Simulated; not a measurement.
# Bi8Ti4, a composed functional: a self-consistent calculation at fixed positions

Program: an electronic-structure code (development build), plane waves with its own PAW datasets. The cell is a crystal's, with a point defect. It was generated, and needn't be a real material.

## Input

Lengths are in Å, energies in eV and positions fractional. Keys for the starting density, mixing and convergence are left out.

```yaml
crystal:
  lattice:
    - [-5.765632, 0.00354, -0.000594]
    - [2.883819, -0.002502, 9.779996]
    - [2.879649, 5.151105, -9.1e-05]
  atoms:
    - { symbol: Bi, position: [0.028507, 0.099923, 0.219325] }
    - { symbol: Ti, position: [0.21253, 0.400673, 0.236523] }
    - { symbol: Bi, position: [0.944762, 0.930471, 0.712537] }
    - { symbol: Bi, position: [0.796781, 0.594041, 0.774095] }
    - { symbol: Bi, position: [0.460236, 0.243226, 0.915207] }
    - { symbol: Bi, position: [0.753392, 0.224856, 0.604296] }
    - { symbol: Bi, position: [0.552804, 0.750039, 0.085422] }
    - { symbol: Bi, position: [0.205605, 0.746311, 0.425591] }
    - { symbol: Ti, position: [0.498565, 0.000582, 0.234582] }
    - { symbol: Ti, position: [0.73351, 0.495178, 0.250496] }
    - { symbol: Ti, position: [0.528813, 0.989535, 0.756891] }
    - { symbol: Bi, position: [0.254376, 0.52351, 0.792325] }
kpoints:
  mp_grid: { grid: [4, 2, 4], shift: [0.5, 0.0, 0.5] }
magnetization:
  spin_polarized: false
scf:
  occupations: { method: fermi_dirac }
  lower_state_search: "off"
hamiltonian:
  pseudopotentials: { kind: paw }
  xc:
    exchange: { pbe: { weight: 1.0, kappa: 0.533, mu: 0.2608 } }
    correlation: pbesol
basis:
  ecutwfc: 420
```

## Result

- Free energy: -109745.0202 eV per cell, -9145.4184 eV per atom (its zero depends on the PAW datasets)
- Energy extrapolated to zero smearing: -109744.8433 eV per cell
- Valence electrons: 168
- k-points at the start of the run: 16
- Spin: not polarised

Electrons near each atom are the smooth valence density's integral over a sphere (radii in Å: Bi 1.40, Ti 1.40). The spheres may overlap, only waves up to 11 Å⁻¹ are summed, and the values aren't ionic charges.

| Atom | Electrons |
|---|---|
| Bi 1 | 12.97 |
| Ti 2 | 10.64 |
| Bi 3 | 12.96 |
| Bi 4 | 12.94 |
| Bi 5 | 12.94 |
| Bi 6 | 12.98 |
| Bi 7 | 13.05 |
| Bi 8 | 12.96 |
| Ti 9 | 10.90 |
| Ti 10 | 10.85 |
| Ti 11 | 11.03 |
| Bi 12 | 13.19 |

Long-wave Fourier components of the smooth valence density, as the integral over the cell of the density times exp(-iG·r), in electrons:

| h k l | d, Å | Re | Im |
|---|---|---|---|
| 0 1 0 | 9.780 | 3.19 | 1.44 |
| 0 0 1 | 5.153 | 7.00 | 4.93 |
| 0 2 0 | 4.890 | 13.1 | -10.1 |
| 1 -1 0 | 4.876 | -7.29 | 4.60 |
| 1 0 0 | 4.875 | -11.5 | 4.72 |
| 1 -1 -1 | 4.871 | 11.3 | 7.78 |
| 1 0 -1 | 4.870 | -7.20 | -1.80 |
| 0 1 -1 | 4.559 | -2.84 | -2.47 |
| 0 1 1 | 4.559 | -7.03 | -2.84 |
| 1 -2 0 | 3.985 | -2.83 | 5.95 |
| 1 1 0 | 3.984 | -1.46 | 5.90 |
| 1 -2 -1 | 3.982 | -7.76 | -7.59 |
| 1 1 -1 | 3.982 | 6.06 | -5.86 |
| 0 2 -1 | 3.547 | -1.74 | -5.62 |

This state isn't known to be the ground state.
